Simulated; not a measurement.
# Ni4Si2O8, a composed functional: a self-consistent calculation at fixed positions

Program: an electronic-structure code (development build), plane waves with its own PAW datasets. The cell matches entry 9005829 of the Crystallography Open Database, at 0.996 times its volume per atom.

## Input

Lengths are in Å, energies in eV and positions fractional. Keys for the starting density, mixing and convergence are left out.

```yaml
crystal:
  lattice:
    - [0.0, 4.038713, 4.038713]
    - [4.038713, 0.0, 4.038713]
    - [4.038713, 4.038713, 0.0]
  atoms:
    - { symbol: Ni, position: [0.625, 0.625, 0.625] }
    - { symbol: Ni, position: [0.125, 0.625, 0.625] }
    - { symbol: Ni, position: [0.625, 0.625, 0.125] }
    - { symbol: Ni, position: [0.625, 0.125, 0.625] }
    - { symbol: Si, position: [0.0, 0.0, 0.0] }
    - { symbol: Si, position: [0.25, 0.25, 0.25] }
    - { symbol: O, position: [0.368, 0.368, 0.368] }
    - { symbol: O, position: [0.354, 0.882, 0.882] }
    - { symbol: O, position: [0.368, 0.368, 0.896] }
    - { symbol: O, position: [0.882, 0.354, 0.882] }
    - { symbol: O, position: [0.896, 0.368, 0.368] }
    - { symbol: O, position: [0.882, 0.882, 0.882] }
    - { symbol: O, position: [0.368, 0.896, 0.368] }
    - { symbol: O, position: [0.882, 0.882, 0.354] }
kpoints:
  mp_grid: { grid: [4, 4, 4], shift: [0.0, 0.0, 0.0] }
magnetization:
  spin_polarized: false
scf:
  occupations: { method: methfessel_paxton, width: 0.2553 }
  lower_state_search: "off"
hamiltonian:
  pseudopotentials: { kind: paw }
  xc: { exchange: r2scan, correlation: pbe }
basis:
  ecutwfc: 500
```

## Result

- Free energy: -29206.2397 eV per cell, -2086.1600 eV per atom (its zero depends on the PAW datasets)
- Energy extrapolated to zero smearing: -29206.2079 eV per cell
- Valence electrons: 128
- k-points at the start of the run: 8
- Spin: not polarised

Electrons near each atom are the smooth valence density's integral over a sphere (radii in Å: Ni 1.38, Si 1.40, O 0.95). The spheres may overlap, only waves up to 11 Å⁻¹ are summed, and the values aren't ionic charges.

| Atom | Electrons |
|---|---|
| Ni 1 | 17.61 |
| Ni 2 | 17.61 |
| Ni 3 | 17.61 |
| Ni 4 | 17.61 |
| Si 5 | 6.77 |
| Si 6 | 6.77 |
| O 7 | 5.87 |
| O 8 | 5.87 |
| O 9 | 5.87 |
| O 10 | 5.87 |
| O 11 | 5.87 |
| O 12 | 5.87 |
| O 13 | 5.87 |
| O 14 | 5.87 |

Long-wave Fourier components of the smooth valence density, as its integral over the cell times exp(-iG·r), in electrons:

| h k l | d, Å | Re | Im |
|---|---|---|---|
| 0 0 1 | 4.663 | -18.1 | 18.1 |
| 0 1 0 | 4.663 | -18.1 | 18.1 |
| 1 0 0 | 4.663 | -18.1 | 18.1 |
| 1 1 1 | 4.663 | -18.1 | -18.1 |
| 0 1 -1 | 2.856 | 1.73 | 0.00 |
| 1 0 -1 | 2.856 | 1.73 | 0.00 |
| 1 1 2 | 2.856 | 1.73 | 0.00 |
| 1 -1 0 | 2.856 | 1.73 | 0.00 |
| 1 2 1 | 2.856 | 1.73 | 0.00 |
| 2 1 1 | 2.856 | 1.73 | 0.00 |
| 0 1 2 | 2.435 | 18.0 | 18.0 |
| 0 2 1 | 2.435 | 18.0 | 18.0 |
| 1 0 2 | 2.435 | 18.0 | 18.0 |
| 1 1 -1 | 2.435 | 18.0 | -18.0 |

This state isn't known to be the ground state.
